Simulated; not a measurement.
# CsTl, r2SCAN: a self-consistent calculation at fixed positions

Program: an electronic-structure code (development build), plane waves with its own PAW datasets. The cell is a known structure type with other elements put in, at an estimated volume. It was generated, and needn't be a real material.

## Input

Lengths are in Å, energies in eV and positions fractional. Keys for the starting density, mixing and convergence are left out.

```yaml
crystal:
  lattice:
    - [0.0, 3.386061, 3.386061]
    - [3.386061, 0.0, 3.386061]
    - [3.386061, 3.386061, 0.0]
  atoms:
    - { symbol: Cs, position: [0.0, 0.0, 0.0] }
    - { symbol: Tl, position: [0.5, 0.5, 0.5] }
kpoints:
  mp_grid: { grid: [5, 5, 5], shift: [0.0, 0.0, 0.0] }
magnetization:
  spin_polarized: false
scf:
  occupations: { method: gaussian, width: 0.12 }
  lower_state_search: "off"
hamiltonian:
  pseudopotentials: { kind: paw }
  xc: r2scan
basis:
  ecutwfc: 500
```

## Result

- Free energy: -17143.1748 eV per cell, -8571.5874 eV per atom (its zero depends on the PAW datasets)
- Energy extrapolated to zero smearing: -17143.1599 eV per cell
- Valence electrons: 22
- k-points at the start of the run: 10
- Spin: not polarised

Electrons near each atom are the smooth valence density's integral over a sphere (radii in Å: Cs 1.40, Tl 1.40). The spheres may overlap, only waves up to 11 Å⁻¹ are summed, and the values aren't ionic charges.

| Atom | Electrons |
|---|---|
| Cs 1 | 6.74 |
| Tl 2 | 11.33 |

Long-wave Fourier components of the smooth valence density, as its integral over the cell times exp(-iG·r), in electrons:

| h k l | d, Å | Re | Im |
|---|---|---|---|
| 0 0 1 | 3.910 | -4.23 | 0.00 |
| 0 1 0 | 3.910 | -4.23 | 0.00 |
| 1 0 0 | 3.910 | -4.23 | 0.00 |
| 1 1 1 | 3.910 | -4.23 | 0.00 |
| 0 1 1 | 3.386 | 11.4 | 0.00 |
| 1 0 1 | 3.386 | 11.4 | 0.00 |
| 1 1 0 | 3.386 | 11.4 | 0.00 |
| 0 1 -1 | 2.394 | 6.76 | 0.00 |
| 1 0 -1 | 2.394 | 6.76 | 0.00 |
| 1 1 2 | 2.394 | 6.76 | 0.00 |
| 1 2 1 | 2.394 | 6.76 | 0.00 |
| 1 -1 0 | 2.394 | 6.76 | 0.00 |
| 2 1 1 | 2.394 | 6.76 | 0.00 |
| 0 1 2 | 2.042 | -3.24 | 0.00 |

This state isn't known to be the ground state.
